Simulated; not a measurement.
# Bi4Ce2Au, a composed functional: a self-consistent calculation at fixed positions

Program: an electronic-structure code (development build), plane waves with its own PAW datasets. The cell is a crystal's, with a point defect. It was generated, and needn't be a real material.

## Input

Lengths are in Å, energies in eV and positions fractional. Keys for the starting density, mixing and convergence are left out.

```yaml
crystal:
  lattice:
    - [4.785971, 0.141046, -0.052628]
    - [0.141046, 4.924342, -0.0211]
    - [-0.113004, -0.045307, 9.906777]
  atoms:
    - { symbol: Bi, position: [0.228929, 0.260017, 0.810268] }
    - { symbol: Bi, position: [0.732165, 0.774404, 0.165504] }
    - { symbol: Ce, position: [0.783064, 0.721609, 0.759375] }
    - { symbol: Ce, position: [0.26845, 0.221649, 0.214059] }
    - { symbol: Bi, position: [0.737429, 0.270626, 0.489596] }
    - { symbol: Bi, position: [0.236454, 0.768488, 0.495853] }
    - { symbol: Au, position: [0.716258, 0.274374, 0.013234] }
kpoints:
  mp_grid: { grid: [4, 4, 2], shift: [0.0, 0.0, 0.5] }
magnetization:
  spin_polarized: false
scf:
  occupations: { method: cold, width: 0.0138 }
  lower_state_search: "off"
hamiltonian:
  pseudopotentials: { kind: paw }
  xc: { exchange: { slater: 0.79, b88: 0.21 }, correlation: pbe }
basis:
  ecutwfc: 420
```

## Result

- Free energy: -73969.9737 eV per cell, -10567.1391 eV per atom (its zero depends on the PAW datasets)
- Energy extrapolated to zero smearing: -73969.9737 eV per cell
- Valence electrons: 103
- k-points at the start of the run: 16
- Spin: not polarised

Electrons near each atom are the smooth valence density's integral over a sphere (radii in Å: Bi 1.40, Ce 1.40, Au 1.40). The spheres may overlap, only waves up to 11 Å⁻¹ are summed, and the values aren't ionic charges.

| Atom | Electrons |
|---|---|
| Bi 1 | 12.82 |
| Bi 2 | 12.85 |
| Ce 3 | 9.20 |
| Ce 4 | 9.22 |
| Bi 5 | 12.75 |
| Bi 6 | 12.75 |
| Au 7 | 17.80 |

Long-wave Fourier components of the smooth valence density, as its integral over the cell times exp(-iG·r), in electrons:

| h k l | d, Å | Re | Im |
|---|---|---|---|
| 0 0 1 | 9.905 | 5.41 | -1.59 |
| 0 0 2 | 4.952 | 9.23 | -5.24 |
| 0 1 0 | 4.918 | -1.52 | -15.6 |
| 1 0 0 | 4.779 | -2.26 | 15.0 |
| 0 1 -1 | 4.419 | -4.82 | -10.2 |
| 0 1 1 | 4.391 | 2.15 | -19.0 |
| 1 0 -1 | 4.342 | -10.2 | 9.76 |
| 1 0 1 | 4.268 | 3.41 | 19.6 |
| 1 1 0 | 3.531 | 1.80 | -0.42 |
| 0 1 -2 | 3.503 | -11.9 | -9.11 |
| 1 0 -2 | 3.477 | -16.1 | 11.7 |
| 0 1 2 | 3.476 | 7.32 | -12.9 |
| 1 0 2 | 3.402 | 8.69 | 16.5 |
| 1 1 -1 | 3.349 | -14.4 | 3.95 |

This state isn't known to be the ground state.
